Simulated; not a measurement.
# B2F, PBE with spin-orbit coupling: a self-consistent calculation at fixed positions

Program: an electronic-structure code (development build), plane waves with its own PAW datasets. The cell is a known structure type with other elements put in, at an estimated volume, with no exact symmetry. It was generated, and needn't be a real material.

## Input

Lengths are in Å, energies in eV and positions fractional. Keys for the starting density, mixing and convergence are left out.

```yaml
crystal:
  lattice:
    - [1.43201796, 2.49644095, -0.01383643]
    - [-1.41720962, 2.48789214, -0.00373457]
    - [-0.01268826, -0.01274063, 3.56371825]
  atoms:
    - { symbol: B, position: [0.318731, 0.333596, 0.492337] }
    - { symbol: B, position: [0.64811, 0.697036, 0.472819] }
    - { symbol: F, position: [0.05769, 0.986356, 0.002857] }
kpoints:
  mp_grid: { grid: [7, 7, 5], shift: [0.0, 0.0, 0.5] }
magnetization:
  noncollinear: true
  spin_orbit: true
scf:
  occupations: { method: fermi_dirac }
hamiltonian:
  pseudopotentials: { kind: paw_fr }
  xc: pbe
basis:
  ecutwfc: 420
```

## Result

- Free energy: -1115.9950 eV per cell, -371.9983 eV per atom (its zero depends on the PAW datasets)
- Energy extrapolated to zero smearing: -1115.9750 eV per cell
- Valence electrons: 13
- k-points at the start of the run: 123
- Spin: spinor wavefunctions, with every site's spin moment under 0.01 μB

Electrons near each atom are the smooth valence density's integral over a sphere (radii in Å: B 1.15, F 0.96). The spheres may overlap, only waves up to 11 Å⁻¹ are summed, and the values aren't ionic charges.

| Atom | Electrons |
|---|---|
| B 1 | 3.13 |
| B 2 | 3.13 |
| F 3 | 6.59 |

Long-wave Fourier components of the smooth valence density, as its integral over the cell times exp(-iG·r), in electrons:

| h k l | d, Å | Re | Im |
|---|---|---|---|
| 0 0 1 | 3.564 | 2.41 | -0.46 |
| 1 1 0 | 2.492 | 3.62 | -1.32 |
| 1 0 0 | 2.480 | 3.63 | -1.78 |
| 0 1 0 | 2.467 | 4.13 | 0.47 |
| 1 1 -1 | 2.049 | 4.62 | -1.11 |
| 1 0 -1 | 2.045 | 4.35 | -1.37 |
| 1 1 1 | 2.035 | 4.50 | -1.11 |
| 0 1 1 | 2.031 | 4.43 | 0.28 |
| 1 0 1 | 2.026 | 4.29 | -1.38 |
| 0 1 -1 | 2.026 | 4.36 | 0.34 |
| 0 0 2 | 1.782 | 4.59 | 0.09 |
| 1 1 -2 | 1.454 | 2.15 | -0.53 |
| 1 0 -2 | 1.454 | 2.15 | -0.77 |
| 0 1 2 | 1.446 | 2.31 | 0.10 |

This state isn't known to be the ground state.
